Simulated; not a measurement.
# AlN3F, LDA: a self-consistent calculation at fixed positions

Program: an electronic-structure code (development build), plane waves with its own PAW datasets. The system is an isolated atom, molecule or cluster in a periodic box.

## Input

Lengths are in Å, energies in eV and positions fractional. Keys for the starting density, mixing and convergence are left out.

```yaml
crystal:
  lattice:
    - [12.995594, 0.0, 0.0]
    - [0.0, 12.785932, 0.0]
    - [0.0, 0.0, 11.543014]
  atoms:
    - { symbol: Al, position: [0.492536069, 0.500288524, 0.498450245] }
    - { symbol: "N", position: [0.481884917, 0.60997951, 0.43201678] }
    - { symbol: "N", position: [0.383728195, 0.467759782, 0.447912656] }
    - { symbol: "N", position: [0.498403991, 0.39002049, 0.56798322] }
    - { symbol: F, position: [0.616271805, 0.535088168, 0.550141485] }
kpoints:
  mp_grid: { grid: [1, 1, 1], shift: [0.0, 0.0, 0.0] }
magnetization:
  spin_polarized: false
scf:
  occupations: { method: fermi_dirac, width: 0.0157 }
  lower_state_search: "off"
hamiltonian:
  pseudopotentials: { kind: paw }
  xc: lda
basis:
  ecutwfc: 420
```

## Result

- Free energy: -2411.3315 eV per cell, -482.2663 eV per atom (its zero depends on the PAW datasets)
- Energy extrapolated to zero smearing: -2411.3201 eV per cell
- Valence electrons: 25
- k-points at the start of the run: 1
- Spin: not polarised

Electrons near each atom are the smooth valence density's integral over a sphere (radii in Å: Al 1.40, N 1.02, F 0.96). The spheres may overlap, only waves up to 11 Å⁻¹ are summed, and the values aren't ionic charges.

| Atom | Electrons |
|---|---|
| Al 1 | 5.74 |
| N 2 | 4.42 |
| N 3 | 4.42 |
| N 4 | 4.41 |
| F 5 | 6.61 |

Long-wave Fourier components of the smooth valence density, as its integral over the cell times exp(-iG·r), in electrons:

| h k l | d, Å | Re | Im |
|---|---|---|---|
| 1 0 0 | 12.996 | -21.2 | 0.67 |
| 0 1 0 | 12.786 | -21.7 | 0.56 |
| 0 0 1 | 11.543 | -22.6 | 0.57 |
| 1 1 0 | 9.114 | 16.7 | -1.20 |
| 1 -1 0 | 9.114 | 19.5 | -0.42 |
| 1 0 1 | 8.630 | 16.4 | -1.15 |
| 1 0 -1 | 8.630 | 21.8 | -0.28 |
| 0 1 1 | 8.568 | 21.5 | -1.08 |
| 0 1 -1 | 8.568 | 17.9 | 0.03 |
| 1 1 1 | 7.153 | -14.5 | 1.34 |
| 1 1 -1 | 7.153 | -15.7 | 1.06 |
| 1 -1 1 | 7.153 | -13.2 | 1.17 |
| 1 -1 -1 | 7.153 | -22.2 | -0.24 |
| 2 0 0 | 6.498 | 12.1 | -0.79 |

This state isn't known to be the ground state.
